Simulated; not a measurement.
# Gd4As4Se4, PBE: a self-consistent calculation at fixed positions

Program: an electronic-structure code (development build), plane waves with its own PAW datasets. The cell is a known structure type with other elements put in, at an estimated volume. It was generated, and needn't be a real material.

## Input

Lengths are in Å, energies in eV and positions fractional. Keys for the starting density, mixing and convergence are left out.

```yaml
crystal:
  lattice:
    - [7.237121, 0.0, 0.0]
    - [0.0, 3.877422, 0.0]
    - [0.0, 0.0, 9.494947]
  atoms:
    - { symbol: Gd, position: [0.22858, 0.25, 0.34132] }
    - { symbol: Gd, position: [0.27142, 0.75, 0.84132] }
    - { symbol: Gd, position: [0.72858, 0.25, 0.15868] }
    - { symbol: Gd, position: [0.77142, 0.75, 0.65868] }
    - { symbol: As, position: [0.09515, 0.25, 0.03922] }
    - { symbol: As, position: [0.40485, 0.75, 0.53922] }
    - { symbol: As, position: [0.59515, 0.25, 0.46078] }
    - { symbol: As, position: [0.90485, 0.75, 0.96078] }
    - { symbol: Se, position: [0.08657, 0.25, 0.64842] }
    - { symbol: Se, position: [0.41343, 0.75, 0.14842] }
    - { symbol: Se, position: [0.58657, 0.25, 0.85158] }
    - { symbol: Se, position: [0.91343, 0.75, 0.35158] }
kpoints:
  mp_grid: { grid: [3, 5, 2], shift: [0.5, 0.5, 0.0] }
magnetization:
  spin_polarized: false
scf:
  occupations: { method: fermi_dirac, width: 0.0337 }
  lower_state_search: "off"
hamiltonian:
  pseudopotentials: { kind: paw }
  xc: pbe
basis:
  ecutwfc: 420
```

## Result

- Free energy: -78615.8846 eV per cell, -6551.3237 eV per atom (its zero depends on the PAW datasets)
- Energy extrapolated to zero smearing: -78615.7447 eV per cell
- Valence electrons: 196
- k-points at the start of the run: 12
- Spin: not polarised

Electrons near each atom are the smooth valence density's integral over a sphere (radii in Å: Gd 1.40, As 1.40, Se 1.40). The spheres may overlap, only waves up to 11 Å⁻¹ are summed, and the values aren't ionic charges.

| Atom | Electrons |
|---|---|
| Gd 1 | 15.87 |
| Gd 2 | 15.87 |
| Gd 3 | 15.87 |
| Gd 4 | 15.87 |
| As 5 | 14.17 |
| As 6 | 14.17 |
| As 7 | 14.17 |
| As 8 | 14.17 |
| Se 9 | 15.04 |
| Se 10 | 15.04 |
| Se 11 | 15.04 |
| Se 12 | 15.04 |

Long-wave Fourier components of the smooth valence density, as its integral over the cell times exp(-iG·r), in electrons:

| h k l | d, Å | Re | Im |
|---|---|---|---|
| 1 0 1 | 5.756 | 8.96 | 0.00 |
| 1 0 -1 | 5.756 | 8.96 | 0.00 |
| 0 0 2 | 4.747 | 5.29 | 0.00 |
| 1 0 2 | 3.970 | 8.77 | 0.00 |
| 1 0 -2 | 3.970 | -8.77 | 0.00 |
| 2 0 0 | 3.619 | -7.59 | 0.00 |
| 0 1 1 | 3.590 | -12.5 | 0.00 |
| 0 1 -1 | 3.590 | 12.5 | 0.00 |
| 2 0 1 | 3.381 | 13.4 | 0.00 |
| 2 0 -1 | 3.381 | -13.4 | 0.00 |
| 1 1 1 | 3.216 | 14.9 | 0.00 |
| 1 1 -1 | 3.216 | 14.9 | 0.00 |
| 1 -1 1 | 3.216 | -14.9 | 0.00 |
| 1 -1 -1 | 3.216 | -14.9 | 0.00 |

This state isn't known to be the ground state.
